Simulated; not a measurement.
# Pd3In4Eu4, PBE: a self-consistent calculation at fixed positions

Program: an electronic-structure code (development build), plane waves with its own PAW datasets. The cell is a crystal's, with a point defect. It was generated, and needn't be a real material.

## Input

Lengths are in Å, energies in eV and positions fractional. Keys for the starting density, mixing and convergence are left out.

```yaml
crystal:
  lattice:
    - [7.442895, 0.137765, 0.008984]
    - [0.082283, 4.359664, -0.065906]
    - [0.010252, -0.125922, 8.573435]
  atoms:
    - { symbol: Pd, position: [0.158108, 0.184708, 0.074768] }
    - { symbol: Pd, position: [0.612024, 0.225943, 0.408415] }
    - { symbol: Pd, position: [0.867209, 0.79521, 0.942413] }
    - { symbol: In, position: [0.289334, 0.177057, 0.359862] }
    - { symbol: In, position: [0.229743, 0.700286, 0.873306] }
    - { symbol: In, position: [0.785095, 0.241211, 0.120383] }
    - { symbol: In, position: [0.743053, 0.813074, 0.612289] }
    - { symbol: Eu, position: [0.009251, 0.264736, 0.697545] }
    - { symbol: Eu, position: [0.466122, 0.747451, 0.184629] }
    - { symbol: Eu, position: [0.519665, 0.313889, 0.781085] }
    - { symbol: Eu, position: [0.951363, 0.676581, 0.336728] }
kpoints:
  mp_grid: { grid: [3, 4, 2], shift: [0.0, 0.5, 0.5] }
magnetization:
  spin_polarized: false
scf:
  occupations: { method: fermi_dirac }
  lower_state_search: "off"
hamiltonian:
  pseudopotentials: { kind: paw }
  xc: pbe
basis:
  ecutwfc: 420
```

## Result

- Free energy: -78352.2629 eV per cell, -7122.9330 eV per atom (its zero depends on the PAW datasets)
- Energy extrapolated to zero smearing: -78350.5440 eV per cell
- Valence electrons: 174
- k-points at the start of the run: 12
- Spin: not polarised

Electrons near each atom are the smooth valence density's integral over a sphere (radii in Å: Pd 1.40, In 1.40, Eu 1.40). The spheres may overlap, only waves up to 11 Å⁻¹ are summed, and the values aren't ionic charges.

| Atom | Electrons |
|---|---|
| Pd 1 | 17.26 |
| Pd 2 | 17.37 |
| Pd 3 | 17.27 |
| In 4 | 11.75 |
| In 5 | 11.68 |
| In 6 | 11.68 |
| In 7 | 11.69 |
| Eu 8 | 14.80 |
| Eu 9 | 14.83 |
| Eu 10 | 14.77 |
| Eu 11 | 14.79 |

Long-wave Fourier components of the smooth valence density, as its integral over the cell times exp(-iG·r), in electrons:

| h k l | d, Å | Re | Im |
|---|---|---|---|
| 0 0 1 | 8.570 | 13.3 | -9.66 |
| 1 0 0 | 7.439 | 8.00 | 11.7 |
| 1 0 1 | 5.627 | 8.12 | -5.37 |
| 1 0 -1 | 5.609 | 17.7 | -21.9 |
| 0 1 0 | 4.356 | 5.95 | -14.1 |
| 0 0 2 | 4.285 | -10.1 | 10.1 |
| 0 1 -1 | 3.931 | 3.07 | 18.1 |
| 0 1 1 | 3.837 | 0.80 | 5.23 |
| 1 1 0 | 3.822 | -9.06 | 11.2 |
| 2 0 0 | 3.720 | 3.87 | 0.07 |
| 1 0 2 | 3.718 | 16.8 | 1.93 |
| 1 0 -2 | 3.708 | 5.89 | 12.8 |
| 1 -1 0 | 3.699 | 11.4 | -9.99 |
| 1 1 -1 | 3.523 | 22.9 | -17.4 |

This state isn't known to be the ground state.
